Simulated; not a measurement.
# K2OsBr6, PBE: a self-consistent calculation at fixed positions

Program: an electronic-structure code (development build), plane waves with its own PAW datasets. The cell is strained, with displaced atoms. It was generated, and needn't be a real material.

## Input

Lengths are in Å, energies in eV and positions fractional. Keys for the starting density, mixing and convergence are left out.

```yaml
crystal:
  lattice:
    - [0.073115, 5.030605, 5.072009]
    - [5.31827, 0.005589, 5.139534]
    - [5.236927, 5.016788, 0.086931]
  atoms:
    - { symbol: K, position: [0.23234, 0.237299, 0.261106] }
    - { symbol: K, position: [0.72781, 0.756774, 0.766305] }
    - { symbol: Os, position: [0.993027, 0.013389, 0.994565] }
    - { symbol: Br, position: [0.756397, 0.249411, 0.235001] }
    - { symbol: Br, position: [0.244604, 0.777926, 0.251998] }
    - { symbol: Br, position: [0.248378, 0.741505, 0.77921] }
    - { symbol: Br, position: [0.759849, 0.245175, 0.74849] }
    - { symbol: Br, position: [0.263307, 0.241428, 0.744736] }
    - { symbol: Br, position: [0.760293, 0.761135, 0.251603] }
kpoints:
  mp_grid: { grid: [3, 3, 3], shift: [0.5, 0.5, 0.0] }
magnetization:
  spin_polarized: false
scf:
  occupations: { method: fermi_dirac }
  lower_state_search: "off"
hamiltonian:
  pseudopotentials: { kind: paw }
  xc: pbe
basis:
  ecutwfc: 420
```

## Result

- Free energy: -31166.8995 eV per cell, -3462.9888 eV per atom (its zero depends on the PAW datasets)
- Energy extrapolated to zero smearing: -31166.7630 eV per cell
- Valence electrons: 76
- k-points at the start of the run: 14
- Spin: not polarised

Electrons near each atom are the smooth valence density's integral over a sphere (radii in Å: K 1.40, Os 1.40, Br 1.40). The spheres may overlap, only waves up to 11 Å⁻¹ are summed, and the values aren't ionic charges.

| Atom | Electrons |
|---|---|
| K 1 | 7.80 |
| K 2 | 7.79 |
| Os 3 | 14.74 |
| Br 4 | 6.11 |
| Br 5 | 6.09 |
| Br 6 | 6.09 |
| Br 7 | 6.15 |
| Br 8 | 6.10 |
| Br 9 | 6.13 |

Long-wave Fourier components of the smooth valence density, as its integral over the cell times exp(-iG·r), in electrons:

| h k l | d, Å | Re | Im |
|---|---|---|---|
| 1 1 1 | 5.957 | 13.7 | -0.21 |
| 0 1 0 | 5.948 | 16.0 | -1.17 |
| 1 0 0 | 5.848 | 14.0 | 0.48 |
| 0 0 1 | 5.826 | 14.9 | 0.34 |
| 0 1 1 | 5.239 | 9.28 | -0.27 |
| 1 1 0 | 5.061 | 9.22 | -2.43 |
| 1 0 1 | 5.021 | 8.93 | -0.63 |
| 1 2 1 | 3.696 | 14.3 | -0.66 |
| 1 -1 0 | 3.628 | 14.3 | 2.01 |
| 1 1 2 | 3.622 | 14.6 | 0.79 |
| 1 0 -1 | 3.587 | 14.2 | 2.88 |
| 2 1 1 | 3.571 | 14.3 | 4.04 |
| 0 1 -1 | 3.557 | 14.1 | 1.17 |
| 0 2 1 | 3.163 | 9.62 | -1.42 |

This state isn't known to be the ground state.
